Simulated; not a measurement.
# Ce2, PBE: a self-consistent calculation at fixed positions

Program: an electronic-structure code (development build), plane waves with its own PAW datasets. The cell is a known structure type with other elements put in, at an estimated volume. It was generated, and needn't be a real material.

## Input

Lengths are in Å, energies in eV and positions fractional. Keys for the starting density, mixing and convergence are left out.

```yaml
crystal:
  lattice:
    - [3.73982, 0.0, 0.0]
    - [-1.86991, 3.23878, 0.0]
    - [0.0, 0.0, 5.902765]
  atoms:
    - { symbol: Ce, position: [0.3333, 0.6667, 0.25] }
    - { symbol: Ce, position: [0.6666, 0.3333, 0.75] }
kpoints:
  mp_grid: { grid: [6, 6, 3], shift: [0.0, 0.0, 0.5] }
magnetization:
  spin_polarized: false
scf:
  occupations: { method: fermi_dirac }
  lower_state_search: "off"
hamiltonian:
  pseudopotentials: { kind: paw }
  xc: pbe
basis:
  ecutwfc: 420
```

## Result

- Free energy: -13150.8111 eV per cell, -6575.4056 eV per atom (its zero depends on the PAW datasets)
- Energy extrapolated to zero smearing: -13150.6120 eV per cell
- Valence electrons: 24
- k-points at the start of the run: 26
- Spin: not polarised

Electrons near each atom are the smooth valence density's integral over a sphere (radii in Å: Ce 1.40). The spheres may overlap, only waves up to 11 Å⁻¹ are summed, and the values aren't ionic charges.

| Atom | Electrons |
|---|---|
| Ce 1 | 9.34 |
| Ce 2 | 9.34 |

Long-wave Fourier components of the smooth valence density, as its integral over the cell times exp(-iG·r), in electrons:

| h k l | d, Å | Re | Im |
|---|---|---|---|
| 0 1 0 | 3.239 | -5.12 | 0.00 |
| 1 0 0 | 3.239 | -5.13 | 0.00 |
| 1 -1 0 | 3.239 | -5.13 | 0.00 |
| 0 0 2 | 2.951 | -8.74 | 0.00 |
| 0 1 1 | 2.839 | 7.08 | 0.00 |
| 0 1 -1 | 2.839 | -7.08 | 0.00 |
| 1 0 1 | 2.839 | -7.08 | 0.00 |
| 1 0 -1 | 2.839 | 7.08 | 0.00 |
| 1 -1 1 | 2.839 | 7.08 | 0.00 |
| 1 -1 -1 | 2.839 | -7.08 | 0.00 |
| 0 1 2 | 2.182 | 2.23 | 0.00 |
| 0 1 -2 | 2.182 | 2.23 | 0.00 |
| 1 0 2 | 2.182 | 2.24 | 0.00 |
| 1 0 -2 | 2.182 | 2.24 | 0.00 |

This state isn't known to be the ground state.
